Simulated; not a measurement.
# Sm2Cs2Se6Zn2, a composed functional: a self-consistent calculation at fixed positions

Program: an electronic-structure code (development build), plane waves with its own PAW datasets. The cell is strained, with displaced atoms. It was generated, and needn't be a real material.

## Input

Lengths are in Å, energies in eV and positions fractional. Keys for the starting density, mixing and convergence are left out.

```yaml
crystal:
  lattice:
    - [4.260388, 0.011262, 0.142472]
    - [2.109042, -7.856101, 0.10957]
    - [-0.377185, 0.054031, -11.341824]
  atoms:
    - { symbol: Sm, position: [0.003459, 0.996808, 0.007414] }
    - { symbol: Sm, position: [0.992625, 0.989051, 0.497647] }
    - { symbol: Cs, position: [0.761102, 0.524015, 0.753941] }
    - { symbol: Cs, position: [0.256988, 0.487183, 0.252064] }
    - { symbol: Se, position: [0.372809, 0.237616, 0.940528] }
    - { symbol: Se, position: [0.619829, 0.752119, 0.433758] }
    - { symbol: Se, position: [0.605469, 0.745489, 0.056644] }
    - { symbol: Se, position: [0.387179, 0.237729, 0.563185] }
    - { symbol: Se, position: [0.054923, 0.883012, 0.750391] }
    - { symbol: Se, position: [0.923273, 0.122993, 0.237454] }
    - { symbol: Zn, position: [0.490948, 0.076515, 0.745988] }
    - { symbol: Zn, position: [0.542312, 0.901837, 0.241598] }
kpoints:
  mp_grid: { grid: [5, 3, 2], shift: [0.5, 0.5, 0.0] }
magnetization:
  spin_polarized: false
scf:
  occupations: { method: cold, width: 0.0513 }
  lower_state_search: "off"
hamiltonian:
  pseudopotentials: { kind: paw }
  xc: { exchange: slater, correlation: lyp }
basis:
  ecutwfc: 420
```

## Result

- Free energy: -65315.3774 eV per cell, -5442.9481 eV per atom (its zero depends on the PAW datasets)
- Energy extrapolated to zero smearing: -65315.3435 eV per cell
- Valence electrons: 170
- k-points at the start of the run: 16
- Spin: not polarised

Electrons near each atom are the smooth valence density's integral over a sphere (radii in Å: Sm 1.40, Cs 1.40, Se 1.40, Zn 1.40). The spheres may overlap, only waves up to 11 Å⁻¹ are summed, and the values aren't ionic charges.

| Atom | Electrons |
|---|---|
| Sm 1 | 13.65 |
| Sm 2 | 13.62 |
| Cs 3 | 6.65 |
| Cs 4 | 6.65 |
| Se 5 | 14.97 |
| Se 6 | 15.02 |
| Se 7 | 15.00 |
| Se 8 | 15.00 |
| Se 9 | 15.02 |
| Se 10 | 14.97 |
| Zn 11 | 11.25 |
| Zn 12 | 11.22 |

Long-wave Fourier components of the smooth valence density, as the integral over the cell of the density times exp(-iG·r), in electrons:

| h k l | d, Å | Re | Im |
|---|---|---|---|
| 0 0 1 | 11.322 | 2.17 | -0.88 |
| 0 1 0 | 7.861 | 56.8 | 2.71 |
| 0 1 -1 | 6.488 | -11.4 | -2.09 |
| 0 1 1 | 6.428 | 12.3 | 0.59 |
| 0 0 2 | 5.661 | 4.64 | -3.43 |
| 0 1 -2 | 4.616 | 1.82 | 3.34 |
| 0 1 2 | 4.573 | -3.85 | -3.82 |
| 1 0 0 | 4.112 | -11.6 | 2.98 |
| 1 1 0 | 4.100 | -8.50 | 0.92 |
| 1 0 -1 | 3.944 | -16.3 | -2.00 |
| 1 1 -1 | 3.940 | 21.2 | -1.43 |
| 0 2 0 | 3.931 | -9.91 | -1.89 |
| 1 0 1 | 3.790 | 17.1 | -0.88 |
| 1 1 1 | 3.775 | -19.1 | -6.21 |

This state isn't known to be the ground state. Spin polarisation was switched off, and a magnetic state may lie much lower.
